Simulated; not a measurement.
# Ni4Si2O8, LDA: a self-consistent calculation at fixed positions

Program: an electronic-structure code (development build), plane waves with its own PAW datasets. The cell matches entry 9000728 of the Crystallography Open Database, at 1.031 times its volume per atom.

## Input

Lengths are in Å, energies in eV and positions fractional. Keys for the starting density, mixing and convergence are left out.

```yaml
crystal:
  lattice:
    - [0.0, 4.06325601, 4.06325601]
    - [4.06325601, 0.0, 4.06325601]
    - [4.06325601, 4.06325601, 0.0]
  atoms:
    - { symbol: Ni, position: [0.5, 0.5, 0.5] }
    - { symbol: Ni, position: [0.0, 0.5, 0.5] }
    - { symbol: Ni, position: [0.5, 0.5, 0.0] }
    - { symbol: Ni, position: [0.5, 0.0, 0.5] }
    - { symbol: Si, position: [0.125, 0.125, 0.125] }
    - { symbol: Si, position: [0.875, 0.875, 0.875] }
    - { symbol: O, position: [0.2439, 0.2439, 0.2439] }
    - { symbol: O, position: [0.2317, 0.7561, 0.7561] }
    - { symbol: O, position: [0.2439, 0.2439, 0.7683] }
    - { symbol: O, position: [0.7561, 0.2317, 0.7561] }
    - { symbol: O, position: [0.7683, 0.2439, 0.2439] }
    - { symbol: O, position: [0.7561, 0.7561, 0.7561] }
    - { symbol: O, position: [0.2439, 0.7683, 0.2439] }
    - { symbol: O, position: [0.7561, 0.7561, 0.2317] }
kpoints:
  mp_grid: { grid: [4, 4, 4], shift: [0.0, 0.0, 0.0] }
magnetization:
  spin_polarized: true
scf:
  occupations: { method: gaussian, width: 0.0634 }
hamiltonian:
  pseudopotentials: { kind: paw }
  xc: lda
basis:
  ecutwfc: 420
```

## Result

- Free energy: -28753.4521 eV per cell, -2053.8180 eV per atom (its zero depends on the PAW datasets)
- Energy extrapolated to zero smearing: -28753.4521 eV per cell
- Valence electrons: 128
- k-points at the start of the run: 8
- Spin: collinear
- Total spin moment of the cell: about 8.0 μB

Electrons near each atom are the smooth valence density's integral over a sphere (radii in Å: Ni 1.38, Si 1.40, O 0.95). The spheres may overlap, only waves up to 11 Å⁻¹ are summed, and the values aren't ionic charges. The spin moments are the program's own, from other spheres that don't overlap.

| Atom | Electrons | Spin moment, μB |
|---|---|---|
| Ni 1 | 17.61 | 1.53 |
| Ni 2 | 17.61 | 1.53 |
| Ni 3 | 17.61 | 1.53 |
| Ni 4 | 17.61 | 1.53 |
| Si 5 | 6.41 | 0.01 |
| Si 6 | 6.41 | 0.01 |
| O 7 | 5.78 | 0.18 |
| O 8 | 5.78 | 0.18 |
| O 9 | 5.78 | 0.18 |
| O 10 | 5.78 | 0.18 |
| O 11 | 5.78 | 0.18 |
| O 12 | 5.78 | 0.18 |
| O 13 | 5.78 | 0.18 |
| O 14 | 5.78 | 0.18 |

Long-wave Fourier components of the smooth valence density, as its integral over the cell times exp(-iG·r), in electrons:

| h k l | d, Å | Re | Im |
|---|---|---|---|
| 0 0 1 | 4.692 | -25.9 | 0.00 |
| 0 1 0 | 4.692 | -25.9 | 0.00 |
| 1 0 0 | 4.692 | -25.9 | 0.00 |
| 1 1 1 | 4.692 | 25.9 | 0.00 |
| 0 1 -1 | 2.873 | 1.74 | 0.00 |
| 1 0 -1 | 2.873 | 1.74 | 0.00 |
| 1 1 2 | 2.873 | -1.74 | 0.00 |
| 1 2 1 | 2.873 | -1.74 | 0.00 |
| 1 -1 0 | 2.873 | 1.74 | 0.00 |
| 2 1 1 | 2.873 | -1.74 | 0.00 |
| 0 1 2 | 2.450 | -25.5 | 0.00 |
| 0 2 1 | 2.450 | -25.5 | 0.00 |
| 1 0 2 | 2.450 | -25.5 | 0.00 |
| 1 1 -1 | 2.450 | 25.5 | 0.00 |

This state isn't known to be the ground state.
